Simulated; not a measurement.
# Gd2Mo2C3, PBE: a self-consistent calculation at fixed positions

Program: an electronic-structure code (development build), plane waves with its own PAW datasets. The cell is strained, with displaced atoms. It was generated, and needn't be a real material.

## Input

Lengths are in Å, energies in eV and positions fractional. Keys for the starting density, mixing and convergence are left out.

```yaml
crystal:
  lattice:
    - [0.020768, 3.396711, -0.091542]
    - [5.99045, -1.661644, -0.042568]
    - [2.362913, 0.158306, -5.251182]
  atoms:
    - { symbol: Gd, position: [0.39381, 0.775752, 0.803241] }
    - { symbol: Gd, position: [0.619939, 0.21412, 0.191454] }
    - { symbol: Mo, position: [0.159124, 0.312225, 0.680624] }
    - { symbol: Mo, position: [0.849353, 0.683186, 0.323238] }
    - { symbol: C, position: [0.26868, 0.506813, 0.247582] }
    - { symbol: C, position: [0.752288, 0.500291, 0.73862] }
    - { symbol: C, position: [0.980346, 0.983226, 0.012084] }
kpoints:
  mp_grid: { grid: [6, 4, 4], shift: [0.5, 0.5, 0.5] }
magnetization:
  spin_polarized: false
scf:
  occupations: { method: fermi_dirac }
  lower_state_search: "off"
hamiltonian:
  pseudopotentials: { kind: paw }
  xc: pbe
basis:
  ecutwfc: 420
```

## Result

- Free energy: -29316.9459 eV per cell, -4188.1351 eV per atom (its zero depends on the PAW datasets)
- Energy extrapolated to zero smearing: -29316.1905 eV per cell
- Valence electrons: 76
- k-points at the start of the run: 48
- Spin: not polarised

Electrons near each atom are the smooth valence density's integral over a sphere (radii in Å: Gd 1.40, Mo 1.40, C 1.06). The spheres may overlap, only waves up to 11 Å⁻¹ are summed, and the values aren't ionic charges.

| Atom | Electrons |
|---|---|
| Gd 1 | 16.00 |
| Gd 2 | 15.97 |
| Mo 3 | 12.89 |
| Mo 4 | 13.10 |
| C 5 | 3.83 |
| C 6 | 3.88 |
| C 7 | 3.88 |

Long-wave Fourier components of the smooth valence density, as its integral over the cell times exp(-iG·r), in electrons:

| h k l | d, Å | Re | Im |
|---|---|---|---|
| 0 1 0 | 5.436 | -6.83 | 0.57 |
| 0 0 1 | 5.210 | 3.64 | 0.03 |
| 0 1 1 | 4.953 | 1.14 | -1.04 |
| 1 -1 0 | 3.249 | -5.84 | 1.00 |
| 1 0 0 | 3.228 | -5.26 | 0.83 |
| 0 1 -1 | 3.153 | 13.5 | 0.52 |
| 1 0 1 | 2.992 | 12.7 | -0.29 |
| 0 2 1 | 2.983 | -17.4 | -0.89 |
| 0 1 2 | 2.871 | -15.8 | -0.80 |
| 1 -1 -1 | 2.854 | 11.6 | -0.16 |
| 0 2 0 | 2.718 | -20.9 | -1.14 |
| 1 -1 1 | 2.669 | -23.2 | 1.52 |
| 0 0 2 | 2.605 | -24.1 | -0.95 |
| 1 1 1 | 2.576 | 31.5 | 0.05 |

This state isn't known to be the ground state.
